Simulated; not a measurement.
# I6Cs2Pt, r2SCAN: a self-consistent calculation at fixed positions

Program: an electronic-structure code (development build), plane waves with its own PAW datasets. The cell is strained, with displaced atoms. It was generated, and needn't be a real material.

## Input

Lengths are in Å, energies in eV and positions fractional. Keys for the starting density, mixing and convergence are left out.

```yaml
crystal:
  lattice:
    - [-0.006268, 5.586797, 5.593954]
    - [5.565591, -0.004326, 5.592012]
    - [5.563111, 5.582375, -0.001846]
  atoms:
    - { symbol: I, position: [0.232464, 0.257213, 0.754101] }
    - { symbol: I, position: [0.765516, 0.771317, 0.246597] }
    - { symbol: I, position: [0.765108, 0.238286, 0.2299] }
    - { symbol: I, position: [0.261464, 0.761822, 0.743108] }
    - { symbol: I, position: [0.24142, 0.772331, 0.228944] }
    - { symbol: I, position: [0.761866, 0.221199, 0.777636] }
    - { symbol: Cs, position: [0.244482, 0.257327, 0.246551] }
    - { symbol: Cs, position: [0.757925, 0.731034, 0.773015] }
    - { symbol: Pt, position: [0.025622, 0.986528, 0.999735] }
kpoints:
  mp_grid: { grid: [3, 3, 3], shift: [0.0, 0.5, 0.5] }
magnetization:
  spin_polarized: false
scf:
  occupations: { method: fermi_dirac, width: 0.1299 }
  lower_state_search: "off"
hamiltonian:
  pseudopotentials: { kind: paw }
  xc: r2scan
basis:
  ecutwfc: 500
```

## Result

- Free energy: -69085.0282 eV per cell, -7676.1142 eV per atom (its zero depends on the PAW datasets)
- Energy extrapolated to zero smearing: -69085.0106 eV per cell
- Valence electrons: 138
- k-points at the start of the run: 14
- Spin: not polarised

Electrons near each atom are the smooth valence density's integral over a sphere (radii in Å: I 1.40, Cs 1.40, Pt 1.40). The spheres may overlap, only waves up to 11 Å⁻¹ are summed, and the values aren't ionic charges.

| Atom | Electrons |
|---|---|
| I 1 | 15.11 |
| I 2 | 15.12 |
| I 3 | 15.11 |
| I 4 | 15.11 |
| I 5 | 15.20 |
| I 6 | 15.11 |
| Cs 7 | 6.69 |
| Cs 8 | 6.69 |
| Pt 9 | 17.08 |

Long-wave Fourier components of the smooth valence density, as the integral over the cell of the density times exp(-iG·r), in electrons:

| h k l | d, Å | Re | Im |
|---|---|---|---|
| 1 0 0 | 6.451 | 21.7 | -2.55 |
| 0 1 0 | 6.448 | 23.1 | 1.24 |
| 0 0 1 | 6.444 | 23.5 | 0.00 |
| 1 1 1 | 6.441 | 23.8 | -1.48 |
| 1 1 0 | 5.594 | 31.4 | -1.28 |
| 1 0 1 | 5.587 | 31.8 | -0.56 |
| 0 1 1 | 5.567 | 31.4 | -3.40 |
| 2 1 1 | 3.953 | -2.23 | -3.06 |
| 0 1 -1 | 3.953 | -1.48 | 1.10 |
| 1 0 -1 | 3.947 | -2.24 | 2.52 |
| 1 -1 0 | 3.947 | -2.37 | 1.49 |
| 1 2 1 | 3.945 | -1.55 | 4.64 |
| 1 1 2 | 3.941 | -2.01 | -5.28 |
| 2 1 0 | 3.373 | 4.26 | -2.22 |

This state isn't known to be the ground state.
